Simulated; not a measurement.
# NPOCH3, r2SCAN: a self-consistent calculation at fixed positions

Program: an electronic-structure code (development build), plane waves with its own PAW datasets. The system is an isolated atom, molecule or cluster in a periodic box.

## Input

Lengths are in Å, energies in eV and positions fractional. Keys for the starting density, mixing and convergence are left out.

```yaml
crystal:
  lattice:
    - [10.319911, 0.0, 0.0]
    - [0.0, 11.670609, 0.0]
    - [0.0, 0.0, 9.649426]
  atoms:
    - { symbol: "N", position: [0.549781627, 0.47236984, 0.61885283] }
    - { symbol: P, position: [0.642030592, 0.583918176, 0.617022353] }
    - { symbol: O, position: [0.436719594, 0.478208543, 0.551267356] }
    - { symbol: C, position: [0.442837676, 0.407264826, 0.431359046], spin: 1.0 }
    - { symbol: H, position: [0.596912055, 0.673035273, 0.547627078] }
    - { symbol: H, position: [0.357969408, 0.408929282, 0.38114717] }
    - { symbol: H, position: [0.473835644, 0.326964727, 0.454194902] }
kpoints:
  mp_grid: { grid: [1, 1, 1], shift: [0.0, 0.0, 0.0] }
magnetization:
  spin_polarized: true
scf:
  occupations: { method: fermi_dirac }
hamiltonian:
  pseudopotentials: { kind: paw }
  xc: r2scan
basis:
  ecutwfc: 500
```

## Result

- Free energy: -2005.6350 eV per cell, -286.5193 eV per atom (its zero depends on the PAW datasets)
- Energy extrapolated to zero smearing: -2005.6348 eV per cell
- Valence electrons: 23
- k-points at the start of the run: 1
- Spin: collinear
- Total spin moment of the cell: about 1.0 μB

Electrons near each atom are the smooth valence density's integral over a sphere (radii in Å: N 1.02, P 1.39, O 0.95, C 1.06, H 0.66). The spheres may overlap, only waves up to 11 Å⁻¹ are summed, and the values aren't ionic charges. The spin moments are the program's own, from other spheres that don't overlap.

| Atom | Electrons | Spin moment, μB |
|---|---|---|
| N 1 | 5.34 | 0.01 |
| P 2 | 5.35 | 0.00 |
| O 3 | 6.01 | 0.09 |
| C 4 | 4.55 | 0.13 |
| H 5 | 0.83 | 0.00 |
| H 6 | 1.00 | 0.00 |
| H 7 | 0.98 | 0.00 |

Long-wave Fourier components of the smooth valence density, as its integral over the cell times exp(-iG·r), in electrons:

| h k l | d, Å | Re | Im |
|---|---|---|---|
| 0 1 0 | 11.671 | -19.6 | -2.00 |
| 1 0 0 | 10.320 | -18.7 | 1.12 |
| 0 0 1 | 9.649 | -18.2 | 6.03 |
| 1 1 0 | 7.731 | 12.8 | 1.91 |
| 1 -1 0 | 7.731 | 19.4 | -3.18 |
| 0 1 1 | 7.437 | 13.3 | -3.67 |
| 0 1 -1 | 7.437 | 17.7 | 7.63 |
| 1 0 1 | 7.048 | 11.4 | -4.53 |
| 1 0 -1 | 7.048 | 18.7 | 4.55 |
| 1 1 1 | 6.033 | -6.08 | 1.29 |
| 1 1 -1 | 6.033 | -14.6 | -6.45 |
| 1 -1 1 | 6.033 | -13.9 | 6.87 |
| 1 -1 -1 | 6.033 | -17.0 | -2.92 |
| 0 2 0 | 5.835 | 12.2 | 3.75 |

This state isn't known to be the ground state.
